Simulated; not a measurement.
# Sr2SbCdO6, PBE: a self-consistent calculation at fixed positions

Program: an electronic-structure code (development build), plane waves with its own PAW datasets. The cell is a known structure type with other elements put in, at an estimated volume. It was generated, and needn't be a real material.

## Input

Lengths are in Å, energies in eV and positions fractional. Keys for the starting density, mixing and convergence are left out.

```yaml
crystal:
  lattice:
    - [0.0, 5.588245, 0.0]
    - [5.588245, 0.0, 0.0]
    - [2.794123, 2.794123, -4.064776]
  atoms:
    - { symbol: Sr, position: [0.258, 0.758, 0.484] }
    - { symbol: Sr, position: [0.758, 0.258, 0.484] }
    - { symbol: Sb, position: [0.001, 0.001, 0.998] }
    - { symbol: Cd, position: [0.496, 0.496, 0.008] }
    - { symbol: O, position: [0.767, 0.767, 0.466] }
    - { symbol: O, position: [0.232, 0.232, 0.536] }
    - { symbol: O, position: [0.263, 0.263, 0.956] }
    - { symbol: O, position: [0.263, 0.781, 0.956] }
    - { symbol: O, position: [0.781, 0.781, 0.956] }
    - { symbol: O, position: [0.781, 0.263, 0.956] }
kpoints:
  mp_grid: { grid: [4, 4, 5], shift: [0.0, 0.0, 0.5] }
magnetization:
  spin_polarized: false
scf:
  occupations: { method: fermi_dirac }
  lower_state_search: "off"
hamiltonian:
  pseudopotentials: { kind: paw }
  xc: pbe
basis:
  ecutwfc: 420
```

## Result

- Free energy: -25233.9158 eV per cell, -2523.3916 eV per atom (its zero depends on the PAW datasets)
- Energy extrapolated to zero smearing: -25233.8509 eV per cell
- Valence electrons: 91
- k-points at the start of the run: 27
- Spin: not polarised

Electrons near each atom are the smooth valence density's integral over a sphere (radii in Å: Sr 1.40, Sb 1.40, Cd 1.40, O 0.95). The spheres may overlap, only waves up to 11 Å⁻¹ are summed, and the values aren't ionic charges.

| Atom | Electrons |
|---|---|
| Sr 1 | 8.03 |
| Sr 2 | 8.03 |
| Sb 3 | 14.73 |
| Cd 4 | 19.30 |
| O 5 | 5.76 |
| O 6 | 5.78 |
| O 7 | 5.77 |
| O 8 | 5.77 |
| O 9 | 5.77 |
| O 10 | 5.77 |

Long-wave Fourier components of the smooth valence density, as its integral over the cell times exp(-iG·r), in electrons:

| h k l | d, Å | Re | Im |
|---|---|---|---|
| 0 1 1 | 4.605 | -2.72 | 0.65 |
| 1 0 1 | 4.605 | -2.72 | 0.65 |
| 0 1 0 | 4.605 | -2.72 | -0.65 |
| 1 0 0 | 4.605 | -2.72 | -0.65 |
| 0 0 1 | 4.065 | 23.9 | 3.89 |
| 1 -1 0 | 3.951 | 24.3 | 0.00 |
| 1 1 1 | 3.951 | 24.3 | 0.00 |
| 1 1 2 | 2.833 | 21.3 | 0.34 |
| 1 -1 1 | 2.833 | 21.3 | 0.34 |
| 1 -1 -1 | 2.833 | 21.3 | -0.34 |
| 1 1 0 | 2.833 | 21.3 | -0.34 |
| 0 2 1 | 2.794 | 21.0 | 0.00 |
| 2 0 1 | 2.794 | 21.0 | 0.00 |
| 0 1 2 | 2.438 | -5.82 | 1.38 |

This state isn't known to be the ground state.
